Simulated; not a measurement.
# CdClO4, r2SCAN: a self-consistent calculation at fixed positions

Program: an electronic-structure code (development build), plane waves with its own PAW datasets. The cell is a known structure type with other elements put in, at an estimated volume. It was generated, and needn't be a real material.

## Input

Lengths are in Å, energies in eV and positions fractional. Keys for the starting density, mixing and convergence are left out.

```yaml
crystal:
  lattice:
    - [0.0, 3.55914, 3.55914]
    - [3.55914, 0.0, 3.55914]
    - [3.55914, 3.55914, 0.0]
  atoms:
    - { symbol: Cd, position: [0.5, 0.5, 0.5] }
    - { symbol: Cl, position: [0.0, 0.0, 0.0] }
    - { symbol: O, position: [0.127, 0.127, 0.127] }
    - { symbol: O, position: [0.619, 0.127, 0.127] }
    - { symbol: O, position: [0.127, 0.127, 0.619] }
    - { symbol: O, position: [0.127, 0.619, 0.127] }
kpoints:
  mp_grid: { grid: [5, 5, 5], shift: [0.0, 0.0, 0.0] }
magnetization:
  spin_polarized: false
scf:
  occupations: { method: cold, width: 0.0154 }
  lower_state_search: "off"
hamiltonian:
  pseudopotentials: { kind: paw }
  xc: r2scan
basis:
  ecutwfc: 500
```

## Result

- Free energy: -11614.0245 eV per cell, -1935.6707 eV per atom (its zero depends on the PAW datasets)
- Energy extrapolated to zero smearing: -11614.0243 eV per cell
- Valence electrons: 51
- k-points at the start of the run: 10
- Spin: not polarised

Electrons near each atom are the smooth valence density's integral over a sphere (radii in Å: Cd 1.40, Cl 1.28, O 0.95). The spheres may overlap, only waves up to 11 Å⁻¹ are summed, and the values aren't ionic charges.

| Atom | Electrons |
|---|---|
| Cd 1 | 18.40 |
| Cl 2 | 8.84 |
| O 3 | 5.72 |
| O 4 | 5.72 |
| O 5 | 5.72 |
| O 6 | 5.72 |

Long-wave Fourier components of the smooth valence density, as its integral over the cell times exp(-iG·r), in electrons:

| h k l | d, Å | Re | Im |
|---|---|---|---|
| 0 0 1 | 4.110 | -4.54 | -7.49 |
| 0 1 0 | 4.110 | -4.54 | -7.49 |
| 1 0 0 | 4.110 | -4.54 | -7.49 |
| 1 1 1 | 4.110 | -4.54 | 7.49 |
| 0 1 1 | 3.559 | 18.1 | 0.00 |
| 1 0 1 | 3.559 | 18.1 | 0.00 |
| 1 1 0 | 3.559 | 18.1 | 0.00 |
| 0 1 -1 | 2.517 | 13.9 | 0.00 |
| 1 0 -1 | 2.517 | 13.9 | 0.00 |
| 1 1 2 | 2.517 | 13.9 | 0.00 |
| 1 -1 0 | 2.517 | 13.9 | 0.00 |
| 1 2 1 | 2.517 | 13.9 | 0.00 |
| 2 1 1 | 2.517 | 13.9 | 0.00 |
| 0 1 2 | 2.146 | -13.3 | -4.67 |

This state isn't known to be the ground state.
